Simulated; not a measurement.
# SrSe, r2SCAN: a self-consistent calculation at fixed positions

Program: an electronic-structure code (development build), plane waves with its own PAW datasets. The cell is strained, with displaced atoms. It was generated, and needn't be a real material.

## Input

Lengths are in Å, energies in eV and positions fractional. Keys for the starting density, mixing and convergence are left out.

```yaml
crystal:
  lattice:
    - [0.041167, 3.223518, 3.01011]
    - [3.039408, 0.020036, 3.031241]
    - [3.053127, 3.258369, 0.006316]
  atoms:
    - { symbol: Sr, position: [0.013148, 0.008027, 0.994669] }
    - { symbol: Se, position: [0.480878, 0.516852, 0.511528] }
kpoints:
  mp_grid: { grid: [5, 5, 5], shift: [0.5, 0.0, 0.0] }
magnetization:
  spin_polarized: false
scf:
  occupations: { method: fermi_dirac, width: 0.0978 }
  lower_state_search: "off"
hamiltonian:
  pseudopotentials: { kind: paw }
  xc: r2scan
basis:
  ecutwfc: 500
```

## Result

- Free energy: -9037.8977 eV per cell, -4518.9489 eV per atom (its zero depends on the PAW datasets)
- Energy extrapolated to zero smearing: -9037.8977 eV per cell
- Valence electrons: 26
- k-points at the start of the run: 63
- Spin: not polarised

Electrons near each atom are the smooth valence density's integral over a sphere (radii in Å: Sr 1.40, Se 1.40). The spheres may overlap, only waves up to 11 Å⁻¹ are summed, and the values aren't ionic charges.

| Atom | Electrons |
|---|---|
| Sr 1 | 8.05 |
| Se 2 | 15.18 |

Long-wave Fourier components of the smooth valence density, as the integral over the cell of the density times exp(-iG·r), in electrons:

| h k l | d, Å | Re | Im |
|---|---|---|---|
| 1 1 1 | 3.590 | -6.66 | 0.15 |
| 0 0 1 | 3.579 | -6.61 | 1.07 |
| 0 1 0 | 3.561 | -6.57 | 1.01 |
| 1 0 0 | 3.527 | -6.54 | -1.91 |
| 1 0 1 | 3.231 | 16.6 | 0.30 |
| 0 1 1 | 3.025 | 15.5 | -2.05 |
| 1 1 0 | 3.017 | 15.6 | -0.45 |
| 1 1 2 | 2.228 | 11.5 | -1.32 |
| 0 1 -1 | 2.211 | 11.4 | -0.52 |
| 2 1 1 | 2.200 | 11.3 | 0.01 |
| 1 -1 0 | 2.189 | 11.1 | 1.80 |
| 1 2 1 | 2.146 | 10.8 | -1.76 |
| 1 0 -1 | 2.127 | 10.7 | 1.27 |
| 1 0 2 | 1.934 | -5.30 | 0.15 |

This state isn't known to be the ground state.
